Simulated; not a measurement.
# UFe3B2, r2SCAN: a self-consistent calculation at fixed positions

Program: an electronic-structure code (development build), plane waves with its own PAW datasets. The cell matches entry 1510697 of the Crystallography Open Database, at 1.042 times its volume per atom.

## Input

Lengths are in Å, energies in eV and positions fractional. Keys for the starting density, mixing and convergence are left out.

```yaml
crystal:
  lattice:
    - [5.12067718, 0.0, 0.0]
    - [-2.56033859, 4.43463215, 0.0]
    - [0.0, 0.0, 3.03834281]
  atoms:
    - { symbol: U, position: [0.0, 0.0, 0.0] }
    - { symbol: Fe, position: [0.5, 0.0, 0.5] }
    - { symbol: Fe, position: [0.5, 0.5, 0.5] }
    - { symbol: Fe, position: [0.0, 0.5, 0.5] }
    - { symbol: B, position: [0.3333, 0.6667, 0.0] }
    - { symbol: B, position: [0.6666, 0.3333, 0.0] }
kpoints:
  mp_grid: { grid: [4, 4, 6], shift: [0.0, 0.0, 0.0] }
magnetization:
  spin_polarized: true
scf:
  occupations: { method: fermi_dirac, width: 0.0125 }
hamiltonian:
  pseudopotentials: { kind: paw }
  xc: r2scan
basis:
  ecutwfc: 500
```

## Result

- Free energy: -27871.1410 eV per cell, -4645.1902 eV per atom (its zero depends on the PAW datasets)
- Energy extrapolated to zero smearing: -27871.1399 eV per cell
- Valence electrons: 68
- k-points at the start of the run: 28
- Spin: collinear
- Total spin moment of the cell: about -1.7 μB

Electrons near each atom are the smooth valence density's integral over a sphere (radii in Å: U 1.40, Fe 1.40, B 1.15). The spheres may overlap, only waves up to 11 Å⁻¹ are summed, and the values aren't ionic charges. The spin moments are the program's own, from other spheres that don't overlap.

| Atom | Electrons | Spin moment, μB |
|---|---|---|
| U 1 | 11.04 | 2.24 |
| Fe 2 | 16.34 | -1.60 |
| Fe 3 | 16.34 | -1.60 |
| Fe 4 | 16.34 | -1.60 |
| B 5 | 3.04 | 0.11 |
| B 6 | 3.04 | 0.11 |

Long-wave Fourier components of the smooth valence density, as the integral over the cell of the density times exp(-iG·r), in electrons:

| h k l | d, Å | Re | Im |
|---|---|---|---|
| 1 0 0 | 4.435 | -6.83 | 0.00 |
| 1 -1 0 | 4.435 | -6.83 | 0.00 |
| 0 1 0 | 4.435 | -6.82 | 0.00 |
| 0 0 1 | 3.038 | -26.2 | 0.00 |
| 2 -1 0 | 2.560 | -4.34 | 0.00 |
| 1 1 0 | 2.560 | -4.34 | 0.00 |
| 1 -2 0 | 2.560 | -4.34 | 0.00 |
| 1 0 1 | 2.506 | 13.0 | 0.00 |
| 1 0 -1 | 2.506 | 13.0 | 0.00 |
| 1 -1 1 | 2.506 | 13.0 | 0.00 |
| 1 -1 -1 | 2.506 | 13.0 | 0.00 |
| 0 1 1 | 2.506 | 13.0 | 0.00 |
| 0 1 -1 | 2.506 | 13.0 | 0.00 |
| 2 0 0 | 2.217 | 29.6 | 0.00 |

This state isn't known to be the ground state. An open f shell has many self-consistent states, and a run often ends in a higher one.
